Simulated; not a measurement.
# Sr2Au2Sb2, PBE: a self-consistent calculation at fixed positions

Program: an electronic-structure code (development build), plane waves with its own PAW datasets. The cell is a known structure type with other elements put in, at an estimated volume. It was generated, and needn't be a real material.

## Input

Lengths are in Å, energies in eV and positions fractional. Keys for the starting density, mixing and convergence are left out.

```yaml
crystal:
  lattice:
    - [4.60609, 0.0, 0.0]
    - [-2.303045, 3.988992, 0.0]
    - [0.0, 0.0, 8.432125]
  atoms:
    - { symbol: Sr, position: [0.0, 0.0, 0.0] }
    - { symbol: Sr, position: [0.0, 0.0, 0.5] }
    - { symbol: Au, position: [0.3333, 0.6667, 0.75] }
    - { symbol: Au, position: [0.6666, 0.3333, 0.25] }
    - { symbol: Sb, position: [0.3333, 0.6667, 0.25] }
    - { symbol: Sb, position: [0.6666, 0.3333, 0.75] }
kpoints:
  mp_grid: { grid: [5, 5, 2], shift: [0.0, 0.0, 0.5] }
magnetization:
  spin_polarized: false
scf:
  occupations: { method: fermi_dirac }
  lower_state_search: "off"
hamiltonian:
  pseudopotentials: { kind: paw }
  xc: pbe
basis:
  ecutwfc: 420
```

## Result

- Free energy: -46361.0287 eV per cell, -7726.8381 eV per atom (its zero depends on the PAW datasets)
- Energy extrapolated to zero smearing: -46361.0140 eV per cell
- Valence electrons: 88
- k-points at the start of the run: 9
- Spin: not polarised

Electrons near each atom are the smooth valence density's integral over a sphere (radii in Å: Sr 1.40, Au 1.40, Sb 1.40). The spheres may overlap, only waves up to 11 Å⁻¹ are summed, and the values aren't ionic charges.

| Atom | Electrons |
|---|---|
| Sr 1 | 8.06 |
| Sr 2 | 8.06 |
| Au 3 | 17.99 |
| Au 4 | 17.99 |
| Sb 5 | 13.33 |
| Sb 6 | 13.33 |

Long-wave Fourier components of the smooth valence density, as its integral over the cell times exp(-iG·r), in electrons:

| h k l | d, Å | Re | Im |
|---|---|---|---|
| 0 0 2 | 4.216 | -39.0 | 0.00 |
| 0 1 0 | 3.989 | -13.0 | 0.00 |
| 1 0 0 | 3.989 | -13.0 | -0.01 |
| 1 -1 0 | 3.989 | -13.0 | -0.01 |
| 0 1 1 | 3.606 | -5.62 | 0.00 |
| 0 1 -1 | 3.606 | 5.62 | 0.00 |
| 1 0 1 | 3.606 | 5.62 | 0.00 |
| 1 0 -1 | 3.606 | -5.62 | 0.00 |
| 1 -1 1 | 3.606 | -5.62 | 0.00 |
| 1 -1 -1 | 3.606 | 5.62 | 0.00 |
| 0 1 2 | 2.898 | 28.8 | 0.00 |
| 0 1 -2 | 2.898 | 28.8 | 0.00 |
| 1 0 2 | 2.898 | 28.8 | 0.01 |
| 1 0 -2 | 2.898 | 28.8 | 0.01 |

This state isn't known to be the ground state.
